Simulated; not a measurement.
# MnO6MoBa2, PBE +U: a self-consistent calculation at fixed positions

Program: an electronic-structure code (development build), plane waves with its own PAW datasets. The cell is strained, with displaced atoms. It was generated, and needn't be a real material.

## Input

Lengths are in Å, energies in eV and positions fractional. Keys for the starting density, mixing and convergence are left out.

```yaml
crystal:
  lattice:
    - [-0.045876, 4.248134, 4.190994]
    - [4.231227, -0.023233, 4.168351]
    - [4.142307, 4.136571, 0.065686]
  atoms:
    - { symbol: Mn, position: [0.001837, 0.998524, 0.001047] }
    - { symbol: O, position: [0.737245, 0.26081, 0.262676] }
    - { symbol: O, position: [0.265942, 0.731795, 0.264959] }
    - { symbol: O, position: [0.258283, 0.733924, 0.738134] }
    - { symbol: O, position: [0.738767, 0.260878, 0.728112] }
    - { symbol: O, position: [0.261898, 0.264124, 0.730989] }
    - { symbol: O, position: [0.733087, 0.739961, 0.26786] }
    - { symbol: Mo, position: [0.498193, 0.501505, 0.501425] }
    - { symbol: Ba, position: [0.243438, 0.25485, 0.252834] }
    - { symbol: Ba, position: [0.75586, 0.749794, 0.755137] }
kpoints:
  mp_grid: { grid: [4, 4, 4], shift: [0.5, 0.5, 0.5] }
magnetization:
  spin_polarized: true
  magnetic_field: 83.72
scf:
  occupations: { method: fermi_dirac }
hamiltonian:
  pseudopotentials: { kind: paw }
  xc: pbe
  hubbard:
    projectors: all-electron-ortho-atomic
    sites:
      - { species: Mn, l: d, u_eff: 1.07 }
      - { species: Mo, l: d, u_eff: 1.53 }
basis:
  ecutwfc: 420
```

## Result

- Free energy: -24164.9564 eV per cell, -2416.4956 eV per atom (its zero depends on the PAW datasets)
- Energy extrapolated to zero smearing: -24164.9474 eV per cell
- Valence electrons: 85
- k-points at the start of the run: 32
- Spin: collinear
- Total spin moment of the cell: about 5.0 μB

Electrons near each atom are the smooth valence density's integral over a sphere (radii in Å: Mn 1.40, O 0.95, Mo 1.40, Ba 1.40). The spheres may overlap, only waves up to 11 Å⁻¹ are summed, and the values aren't ionic charges. The spin moments are the program's own, from other spheres that don't overlap.

| Atom | Electrons | Spin moment, μB |
|---|---|---|
| Mn 1 | 14.05 | 4.11 |
| O 2 | 5.65 | 0.04 |
| O 3 | 5.66 | 0.03 |
| O 4 | 5.66 | 0.03 |
| O 5 | 5.66 | 0.03 |
| O 6 | 5.67 | 0.03 |
| O 7 | 5.67 | 0.03 |
| Mo 8 | 13.26 | 0.08 |
| Ba 9 | 7.35 | 0.00 |
| Ba 10 | 7.36 | 0.00 |

Long-wave Fourier components of the smooth valence density, as the integral over the cell of the density times exp(-iG·r), in electrons:

| h k l | d, Å | Re | Im |
|---|---|---|---|
| 1 0 0 | 4.902 | -0.12 | -0.26 |
| 0 1 0 | 4.867 | -0.90 | 0.17 |
| 1 1 1 | 4.833 | -1.11 | -0.11 |
| 0 0 1 | 4.732 | -1.16 | -0.04 |
| 0 1 1 | 4.208 | 21.4 | 0.52 |
| 1 0 1 | 4.202 | 21.5 | 0.31 |
| 1 1 0 | 4.146 | 21.4 | 0.51 |
| 1 -1 0 | 3.022 | 15.9 | 0.68 |
| 2 1 1 | 2.983 | 15.7 | -0.37 |
| 1 2 1 | 2.969 | 15.6 | -0.33 |
| 1 0 -1 | 2.938 | 15.4 | -0.30 |
| 1 1 2 | 2.926 | 15.4 | -1.27 |
| 0 1 -1 | 2.920 | 15.4 | 0.53 |
| 2 0 1 | 2.566 | 4.00 | -0.41 |

This state isn't known to be the ground state.
